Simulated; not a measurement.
# S8Sc4Mn2, PBE: a self-consistent calculation at fixed positions

Program: an electronic-structure code (development build), plane waves with its own PAW datasets. The cell is strained, with displaced atoms. It was generated, and needn't be a real material.

## Input

Lengths are in Å, energies in eV and positions fractional. Keys for the starting density, mixing and convergence are left out.

```yaml
crystal:
  lattice:
    - [0.036276, 5.38005, 5.40496]
    - [5.538872, 0.002869, 5.438367]
    - [5.413152, 5.287738, 0.128589]
  atoms:
    - { symbol: S, position: [0.262306, 0.266671, 0.245785] }
    - { symbol: S, position: [0.27686, 0.741508, 0.742767] }
    - { symbol: S, position: [0.261868, 0.244878, 0.727918] }
    - { symbol: S, position: [0.735726, 0.276762, 0.733172] }
    - { symbol: S, position: [0.730737, 0.250438, 0.26916] }
    - { symbol: S, position: [0.74591, 0.742026, 0.741298] }
    - { symbol: S, position: [0.262994, 0.711114, 0.260534] }
    - { symbol: S, position: [0.736106, 0.741594, 0.275317] }
    - { symbol: Sc, position: [0.511124, 0.503709, 0.491639] }
    - { symbol: Sc, position: [0.006963, 0.504356, 0.493265] }
    - { symbol: Sc, position: [0.505107, 0.502493, 0.994285] }
    - { symbol: Sc, position: [0.491779, 0.002677, 0.505467] }
    - { symbol: Mn, position: [0.128261, 0.132836, 0.121202] }
    - { symbol: Mn, position: [0.874501, 0.87383, 0.873409] }
kpoints:
  mp_grid: { grid: [3, 3, 3], shift: [0.5, 0.5, 0.5] }
magnetization:
  spin_polarized: false
scf:
  occupations: { method: fermi_dirac }
  lower_state_search: "off"
hamiltonian:
  pseudopotentials: { kind: paw }
  xc: pbe
basis:
  ecutwfc: 420
```

## Result

- Free energy: -23572.8684 eV per cell, -1683.7763 eV per atom (its zero depends on the PAW datasets)
- Energy extrapolated to zero smearing: -23572.4924 eV per cell
- Valence electrons: 122
- k-points at the start of the run: 14
- Spin: not polarised

Electrons near each atom are the smooth valence density's integral over a sphere (radii in Å: S 1.32, Sc 1.40, Mn 1.40). The spheres may overlap, only waves up to 11 Å⁻¹ are summed, and the values aren't ionic charges.

| Atom | Electrons |
|---|---|
| S 1 | 5.37 |
| S 2 | 5.38 |
| S 3 | 5.38 |
| S 4 | 5.37 |
| S 5 | 5.36 |
| S 6 | 5.37 |
| S 7 | 5.39 |
| S 8 | 5.39 |
| Sc 9 | 9.58 |
| Sc 10 | 9.52 |
| Sc 11 | 9.55 |
| Sc 12 | 9.54 |
| Mn 13 | 14.04 |
| Mn 14 | 14.04 |

Long-wave Fourier components of the smooth valence density, as its integral over the cell times exp(-iG·r), in electrons:

| h k l | d, Å | Re | Im |
|---|---|---|---|
| 1 1 1 | 6.278 | 1.59 | 0.27 |
| 0 1 0 | 6.272 | -3.29 | -0.01 |
| 1 0 0 | 6.223 | -3.33 | -0.06 |
| 0 0 1 | 6.081 | -2.57 | 0.12 |
| 0 1 1 | 5.455 | -0.63 | 1.53 |
| 1 1 0 | 5.355 | -1.04 | -0.45 |
| 1 0 1 | 5.331 | -0.02 | -1.01 |
| 1 2 1 | 3.881 | -23.7 | 0.72 |
| 1 -1 0 | 3.846 | 23.7 | -0.22 |
| 2 1 1 | 3.813 | -23.5 | -2.52 |
| 1 1 2 | 3.781 | -23.3 | 0.67 |
| 1 0 -1 | 3.765 | 23.4 | -0.53 |
| 0 1 -1 | 3.744 | 23.4 | -2.27 |
| 0 2 1 | 3.315 | -29.0 | 0.79 |

This state isn't known to be the ground state.
